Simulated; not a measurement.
# O, PBE: a self-consistent calculation at fixed positions

Program: an electronic-structure code (development build), plane waves with its own PAW datasets. The system is an isolated atom, molecule or cluster in a periodic box.

## Input

Lengths are in Å, energies in eV and positions fractional. Keys for the starting density, mixing and convergence are left out.

```yaml
crystal:
  lattice:
    - [5.395149, 0.0, 0.0]
    - [0.0, 6.405838, 0.0]
    - [0.0, 0.0, 7.245946]
  atoms:
    - { symbol: O, position: [0.879035, 0.171605, 0.907434] }
kpoints:
  mp_grid: { grid: [1, 1, 1], shift: [0.0, 0.0, 0.0] }
magnetization:
  spin_polarized: false
scf:
  occupations: { method: fermi_dirac }
  lower_state_search: "off"
hamiltonian:
  pseudopotentials: { kind: paw }
  xc: pbe
basis:
  ecutwfc: 420
```

## Result

- Free energy: -560.3251 eV per cell, -560.3251 eV per atom (its zero depends on the PAW datasets)
- Energy extrapolated to zero smearing: -560.1341 eV per cell
- Valence electrons: 6
- k-points at the start of the run: 1
- Spin: not polarised

Electrons near each atom are the smooth valence density's integral over a sphere (radii in Å: O 0.95). The spheres may overlap, only waves up to 11 Å⁻¹ are summed, and the values aren't ionic charges.

| Atom | Electrons |
|---|---|
| O 1 | 5.00 |

Long-wave Fourier components of the smooth valence density, as its integral over the cell times exp(-iG·r), in electrons:

| h k l | d, Å | Re | Im |
|---|---|---|---|
| 0 0 1 | 7.246 | 4.69 | 3.08 |
| 0 1 0 | 6.406 | 2.60 | -4.85 |
| 1 0 0 | 5.395 | 3.86 | 3.67 |
| 0 1 1 | 4.799 | 4.54 | -2.46 |
| 0 1 -1 | 4.799 | -0.46 | -5.15 |
| 1 0 1 | 4.327 | 1.14 | 4.87 |
| 1 0 -1 | 4.327 | 4.92 | 0.89 |
| 1 1 0 | 4.127 | 4.67 | -1.54 |
| 1 -1 0 | 4.127 | -1.30 | 4.74 |
| 0 0 2 | 3.623 | 1.84 | 4.26 |
| 1 1 1 | 3.586 | 4.47 | 1.20 |
| 1 1 -1 | 3.586 | 2.88 | -3.62 |
| 1 -1 1 | 3.586 | -3.47 | 3.05 |
| 1 -1 -1 | 3.586 | 1.43 | 4.40 |

This state isn't known to be the ground state.
